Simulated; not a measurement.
# CdNa4P2, PBEsol: a self-consistent calculation at fixed positions

Program: an electronic-structure code (development build), plane waves with its own PAW datasets. The cell is strained, with displaced atoms. It was generated, and needn't be a real material.

## Input

Lengths are in Å, energies in eV and positions fractional. Keys for the starting density, mixing and convergence are left out.

```yaml
crystal:
  lattice:
    - [2.901805, 5.007875, 0.005483]
    - [-2.911995, 5.013758, 0.018405]
    - [-2.929058, 1.695047, 9.152287]
  atoms:
    - { symbol: Cd, position: [0.926044, 0.023898, 0.014212] }
    - { symbol: Na, position: [0.370359, 0.204185, 0.188014] }
    - { symbol: Na, position: [0.580858, 0.793442, 0.833229] }
    - { symbol: P, position: [0.070944, 0.852555, 0.245632] }
    - { symbol: P, position: [0.913881, 0.193293, 0.736902] }
    - { symbol: Na, position: [0.204637, 0.587319, 0.636616] }
    - { symbol: Na, position: [0.790429, 0.434632, 0.365406] }
kpoints:
  mp_grid: { grid: [4, 4, 2], shift: [0.0, 0.0, 0.0] }
magnetization:
  spin_polarized: false
scf:
  occupations: { method: fermi_dirac }
  lower_state_search: "off"
hamiltonian:
  pseudopotentials: { kind: paw }
  xc: pbesol
basis:
  ecutwfc: 420
```

## Result

- Free energy: -15567.6057 eV per cell, -2223.9437 eV per atom (its zero depends on the PAW datasets)
- Energy extrapolated to zero smearing: -15567.5932 eV per cell
- Valence electrons: 66
- k-points at the start of the run: 20
- Spin: not polarised

Electrons near each atom are the smooth valence density's integral over a sphere (radii in Å: Cd 1.40, Na 1.40, P 1.39). The spheres may overlap, only waves up to 11 Å⁻¹ are summed, and the values aren't ionic charges.

| Atom | Electrons |
|---|---|
| Cd 1 | 18.99 |
| Na 2 | 8.14 |
| Na 3 | 8.13 |
| P 4 | 4.51 |
| P 5 | 4.14 |
| Na 6 | 8.11 |
| Na 7 | 8.11 |

Long-wave Fourier components of the smooth valence density, as its integral over the cell times exp(-iG·r), in electrons:

| h k l | d, Å | Re | Im |
|---|---|---|---|
| 0 0 1 | 9.142 | 14.9 | -2.07 |
| 0 1 1 | 4.956 | 15.1 | -4.21 |
| 1 0 0 | 4.941 | 13.7 | 6.14 |
| 1 1 0 | 4.925 | 13.1 | 2.52 |
| 1 0 -1 | 4.720 | 6.68 | 9.12 |
| 0 1 0 | 4.715 | 10.6 | -2.01 |
| 1 1 1 | 4.714 | 9.28 | 4.57 |
| 0 0 2 | 4.571 | -1.92 | -2.46 |
| 0 1 2 | 4.069 | 6.68 | -3.99 |
| 1 0 1 | 4.050 | 6.68 | 4.31 |
| 1 1 -1 | 4.036 | 7.28 | 3.36 |
| 1 1 2 | 3.708 | 37.6 | 1.44 |
| 1 0 -2 | 3.708 | 33.7 | 13.6 |
| 0 1 -1 | 3.697 | 37.8 | 0.24 |

This state isn't known to be the ground state.
